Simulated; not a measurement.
# S6Tl4Sn2, r2SCAN: a self-consistent calculation at fixed positions

Program: an electronic-structure code (development build), plane waves with its own PAW datasets. The cell is strained, with displaced atoms. It was generated, and needn't be a real material.

## Input

Lengths are in Å, energies in eV and positions fractional. Keys for the starting density, mixing and convergence are left out.

```yaml
crystal:
  lattice:
    - [0.02165, 3.777527, -0.070073]
    - [11.175541, -1.82372, -0.056044]
    - [0.563257, 0.137506, -7.338086]
  atoms:
    - { symbol: S, position: [0.070466, 0.193442, 0.989162] }
    - { symbol: S, position: [0.8814, 0.827895, 0.053521] }
    - { symbol: Tl, position: [0.476334, 0.025366, 0.72086] }
    - { symbol: Tl, position: [0.471007, 0.990341, 0.247072] }
    - { symbol: Tl, position: [0.327874, 0.663095, 0.784551] }
    - { symbol: Tl, position: [0.662949, 0.315842, 0.223193] }
    - { symbol: Sn, position: [0.156025, 0.297868, 0.732684] }
    - { symbol: Sn, position: [0.847232, 0.705011, 0.304914] }
    - { symbol: S, position: [0.01538, 0.168533, 0.47051] }
    - { symbol: S, position: [0.965245, 0.825507, 0.518771] }
    - { symbol: S, position: [0.661328, 0.412657, 0.702306] }
    - { symbol: S, position: [0.306735, 0.55675, 0.299078] }
kpoints:
  mp_grid: { grid: [5, 2, 3], shift: [0.0, 0.5, 0.0] }
magnetization:
  spin_polarized: false
scf:
  occupations: { method: fermi_dirac }
  lower_state_search: "off"
hamiltonian:
  pseudopotentials: { kind: paw }
  xc: r2scan
basis:
  ecutwfc: 500
```

## Result

- Free energy: -63350.0406 eV per cell, -5279.1700 eV per atom (its zero depends on the PAW datasets)
- Energy extrapolated to zero smearing: -63350.0403 eV per cell
- Valence electrons: 116
- k-points at the start of the run: 15
- Spin: not polarised

Electrons near each atom are the smooth valence density's integral over a sphere (radii in Å: S 1.32, Tl 1.40, Sn 1.40). The spheres may overlap, only waves up to 11 Å⁻¹ are summed, and the values aren't ionic charges.

| Atom | Electrons |
|---|---|
| S 1 | 5.54 |
| S 2 | 5.43 |
| Tl 3 | 11.18 |
| Tl 4 | 11.20 |
| Tl 5 | 11.13 |
| Tl 6 | 11.21 |
| Sn 7 | 12.77 |
| Sn 8 | 12.63 |
| S 9 | 5.30 |
| S 10 | 5.48 |
| S 11 | 5.60 |
| S 12 | 5.29 |

Long-wave Fourier components of the smooth valence density, as the integral over the cell of the density times exp(-iG·r), in electrons:

| h k l | d, Å | Re | Im |
|---|---|---|---|
| 0 1 0 | 11.146 | 5.33 | -3.07 |
| 0 0 1 | 7.330 | -6.33 | -1.48 |
| 0 1 1 | 6.376 | 9.88 | -4.66 |
| 0 1 -1 | 5.900 | -10.1 | -0.08 |
| 0 2 0 | 5.573 | -16.6 | -1.44 |
| 0 2 1 | 4.628 | 0.17 | 2.37 |
| 0 2 -1 | 4.266 | -3.94 | 0.91 |
| 1 0 0 | 3.728 | -4.53 | -2.07 |
| 1 -1 0 | 3.717 | -3.22 | -1.84 |
| 0 3 0 | 3.715 | 31.2 | 1.07 |
| 0 0 2 | 3.665 | -40.2 | 0.22 |
| 0 1 2 | 3.572 | -4.37 | -2.63 |
| 0 3 1 | 3.433 | 1.22 | 7.25 |
| 0 1 -2 | 3.397 | 16.4 | 8.33 |

This state isn't known to be the ground state.
